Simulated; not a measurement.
# Ge4YbI6, PBEsol: a self-consistent calculation at fixed positions

Program: an electronic-structure code (development build), plane waves with its own PAW datasets. The cell is a slab in vacuum. It was generated, and needn't be a real material.

## Input

Lengths are in Å, energies in eV and positions fractional. Keys for the starting density, mixing and convergence are left out.

```yaml
crystal:
  lattice:
    - [6.684444, 0.0, 0.0]
    - [0.232256, -9.126935, 0.0]
    - [0.0, 0.0, 21.23744079]
  atoms:
    - { symbol: Ge, position: [0.936174, 0.781701, 0.56918658] }
    - { symbol: Ge, position: [0.451053, 0.870497, 0.48244643] }
    - { symbol: Yb, position: [0.948925, 0.975926, 0.40023655] }
    - { symbol: I, position: [0.200715, 0.079989, 0.57377688] }
    - { symbol: I, position: [0.434114, 0.222712, 0.450883] }
    - { symbol: I, position: [0.692578, 0.086316, 0.57659493] }
    - { symbol: I, position: [0.189234, 0.581229, 0.47396226] }
    - { symbol: I, position: [0.690027, 0.580005, 0.47301726] }
    - { symbol: I, position: [0.944153, 0.430553, 0.59976345] }
    - { symbol: Ge, position: [0.938802, 0.273942, 0.46298401] }
    - { symbol: Ge, position: [0.445565, 0.380982, 0.58340843] }
kpoints:
  mp_grid: { grid: [3, 2, 1], shift: [0.0, 0.5, 0.0] }
magnetization:
  spin_polarized: false
scf:
  occupations: { method: fermi_dirac }
  lower_state_search: "off"
hamiltonian:
  pseudopotentials: { kind: paw }
  xc: pbesol
efield:
  axis: 3
  dipole_correction: true
  amplitude: -0.19
basis:
  ecutwfc: 420
```

## Result

- Free energy: -75279.0853 eV per cell, -6843.5532 eV per atom (its zero depends on the PAW datasets)
- Energy extrapolated to zero smearing: -75278.9163 eV per cell
- Valence electrons: 182
- k-points at the start of the run: 3
- Spin: not polarised

Electrons near each atom are the smooth valence density's integral over a sphere (radii in Å: Ge 1.40, Yb 1.40, I 1.40). The spheres may overlap, only waves up to 11 Å⁻¹ are summed, and the values aren't ionic charges.

| Atom | Electrons |
|---|---|
| Ge 1 | 12.30 |
| Ge 2 | 12.37 |
| Yb 3 | 21.91 |
| I 4 | 15.04 |
| I 5 | 15.03 |
| I 6 | 15.04 |
| I 7 | 15.03 |
| I 8 | 15.04 |
| I 9 | 15.03 |
| Ge 10 | 12.41 |
| Ge 11 | 12.28 |

Long-wave Fourier components of the smooth valence density, as its integral over the cell times exp(-iG·r), in electrons:

| h k l | d, Å | Re | Im |
|---|---|---|---|
| 0 0 1 | 21.237 | -164 | 8.76 |
| 0 0 2 | 10.619 | 116 | -12.8 |
| 0 1 0 | 9.127 | 10.3 | -19.0 |
| 0 1 1 | 8.385 | 0.77 | 6.26 |
| 0 1 -1 | 8.385 | -15.1 | 24.9 |
| 0 0 3 | 7.079 | -54.8 | 9.55 |
| 0 1 2 | 6.922 | -13.2 | 5.58 |
| 0 1 -2 | 6.922 | 10.8 | -18.7 |
| 1 0 0 | 6.682 | 19.6 | 7.33 |
| 1 0 1 | 6.374 | -14.2 | -7.36 |
| 1 0 -1 | 6.374 | -13.8 | -3.04 |
| 1 0 2 | 5.656 | 0.47 | 2.56 |
| 1 0 -2 | 5.656 | -0.81 | -2.82 |
| 0 1 3 | 5.594 | 21.9 | -10.5 |

This state isn't known to be the ground state.
